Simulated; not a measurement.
# Ba2I2F2, r2SCAN +U: a self-consistent calculation at fixed positions

Program: an electronic-structure code (development build), plane waves with its own PAW datasets. The cell matches entry 9011175 of the Crystallography Open Database, at 1.042 times its volume per atom.

## Input

Lengths are in Å, energies in eV and positions fractional. Keys for the starting density, mixing and convergence are left out.

```yaml
crystal:
  lattice:
    - [4.717844, 0.0, 0.0]
    - [0.0, 4.717844, 0.0]
    - [0.0, 0.0, 8.071224]
  atoms:
    - { symbol: Ba, position: [0.25, 0.25, 0.1704] }
    - { symbol: Ba, position: [0.75, 0.75, 0.8296] }
    - { symbol: I, position: [0.25, 0.25, 0.6522] }
    - { symbol: I, position: [0.75, 0.75, 0.3478] }
    - { symbol: F, position: [0.75, 0.25, 0.0] }
    - { symbol: F, position: [0.25, 0.75, 0.0] }
kpoints:
  mp_grid: { grid: [4, 4, 3], shift: [0.0, 0.0, 0.0] }
magnetization:
  spin_polarized: false
scf:
  occupations: { method: fermi_dirac }
  lower_state_search: "off"
hamiltonian:
  pseudopotentials: { kind: paw }
  xc: r2scan
  hubbard:
    projectors: all-electron-ortho-atomic
    sites: [{ species: I, l: p, u_eff: 6.55 }]
basis:
  ecutwfc: 500
```

## Result

- Free energy: -28616.5659 eV per cell, -4769.4276 eV per atom (its zero depends on the PAW datasets)
- Energy extrapolated to zero smearing: -28616.5659 eV per cell
- Valence electrons: 68
- k-points at the start of the run: 12
- Spin: not polarised

Electrons near each atom are the smooth valence density's integral over a sphere (radii in Å: Ba 1.40, I 1.40, F 0.96). The spheres may overlap, only waves up to 11 Å⁻¹ are summed, and the values aren't ionic charges.

| Atom | Electrons |
|---|---|
| Ba 1 | 7.29 |
| Ba 2 | 7.29 |
| I 3 | 15.24 |
| I 4 | 15.24 |
| F 5 | 6.72 |
| F 6 | 6.72 |

Eigenvalues of the Hubbard occupation matrices (for one spin):

- I 3 5p: 0.97 0.97 0.97
- I 4 5p: 0.97 0.97 0.97

Long-wave Fourier components of the smooth valence density, as its integral over the cell times exp(-iG·r), in electrons:

| h k l | d, Å | Re | Im |
|---|---|---|---|
| 0 0 1 | 8.071 | 3.38 | 0.00 |
| 0 1 1 | 4.073 | 11.6 | 0.00 |
| 0 1 -1 | 4.073 | -11.6 | 0.00 |
| 1 0 1 | 4.073 | 11.6 | 0.00 |
| 1 0 -1 | 4.073 | -11.6 | 0.00 |
| 0 0 2 | 4.036 | -1.53 | 0.00 |
| 1 1 0 | 3.336 | -18.6 | 0.00 |
| 1 -1 0 | 3.336 | 18.6 | 0.00 |
| 1 1 1 | 3.083 | 19.8 | 0.00 |
| 1 1 -1 | 3.083 | 19.8 | 0.00 |
| 1 -1 1 | 3.083 | -19.8 | 0.00 |
| 1 -1 -1 | 3.083 | -19.8 | 0.00 |
| 0 1 2 | 3.067 | -25.6 | 0.00 |
| 0 1 -2 | 3.067 | 25.6 | 0.00 |

This state isn't known to be the ground state.
